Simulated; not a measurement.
# Cl2RuBr6, r2SCAN with spin-orbit coupling: a self-consistent calculation at fixed positions

Program: an electronic-structure code (development build), plane waves with its own PAW datasets. The cell is a known structure type with other elements put in, at an estimated volume. It was generated, and needn't be a real material.

## Input

Lengths are in Å, energies in eV and positions fractional. Keys for the starting density, mixing and convergence are left out.

```yaml
crystal:
  lattice:
    - [0.0, 4.981294, 4.981294]
    - [4.981294, 0.0, 4.981294]
    - [4.981294, 4.981294, 0.0]
  atoms:
    - { symbol: Cl, position: [0.25, 0.25, 0.25] }
    - { symbol: Cl, position: [0.75, 0.75, 0.75] }
    - { symbol: Ru, position: [0.0, 0.0, 0.0] }
    - { symbol: Br, position: [0.756, 0.244, 0.244] }
    - { symbol: Br, position: [0.244, 0.756, 0.244] }
    - { symbol: Br, position: [0.244, 0.756, 0.756] }
    - { symbol: Br, position: [0.756, 0.244, 0.756] }
    - { symbol: Br, position: [0.244, 0.244, 0.756] }
    - { symbol: Br, position: [0.756, 0.756, 0.244] }
kpoints:
  mp_grid: { grid: [3, 3, 3], shift: [0.0, 0.0, 0.0] }
magnetization:
  noncollinear: true
  spin_orbit: true
scf:
  occupations: { method: fermi_dirac }
hamiltonian:
  pseudopotentials: { kind: paw_fr }
  xc: r2scan
basis:
  ecutwfc: 500
```

## Result

- Free energy: -24786.7122 eV per cell, -2754.0791 eV per atom (its zero depends on the PAW datasets)
- Energy extrapolated to zero smearing: -24786.4979 eV per cell
- Valence electrons: 72
- k-points at the start of the run: 4
- Spin: spinor wavefunctions, with every site's spin moment under 0.01 μB

Electrons near each atom are the smooth valence density's integral over a sphere (radii in Å: Cl 1.28, Ru 1.40, Br 1.40). The spheres may overlap, only waves up to 11 Å⁻¹ are summed, and the values aren't ionic charges.

| Atom | Electrons |
|---|---|
| Cl 1 | 5.94 |
| Cl 2 | 5.94 |
| Ru 3 | 15.16 |
| Br 4 | 5.97 |
| Br 5 | 5.97 |
| Br 6 | 5.97 |
| Br 7 | 5.97 |
| Br 8 | 5.97 |
| Br 9 | 5.97 |

Long-wave Fourier components of the smooth valence density, as its integral over the cell times exp(-iG·r), in electrons:

| h k l | d, Å | Re | Im |
|---|---|---|---|
| 0 0 1 | 5.752 | 14.9 | 0.00 |
| 0 1 0 | 5.752 | 14.9 | 0.00 |
| 1 0 0 | 5.752 | 14.9 | 0.00 |
| 1 1 1 | 5.752 | 14.9 | 0.00 |
| 0 1 1 | 4.981 | 11.9 | 0.00 |
| 1 0 1 | 4.981 | 11.9 | 0.00 |
| 1 1 0 | 4.981 | 11.9 | 0.00 |
| 0 1 -1 | 3.522 | 11.9 | 0.00 |
| 1 0 -1 | 3.522 | 11.9 | 0.00 |
| 1 1 2 | 3.522 | 11.9 | 0.00 |
| 1 2 1 | 3.522 | 11.9 | 0.00 |
| 1 -1 0 | 3.522 | 11.9 | 0.00 |
| 2 1 1 | 3.522 | 11.9 | 0.00 |
| 0 1 2 | 3.004 | 9.33 | 0.00 |

A later search on this cell and these settings reached a state 12 meV per atom lower, so the state above isn't the ground state.
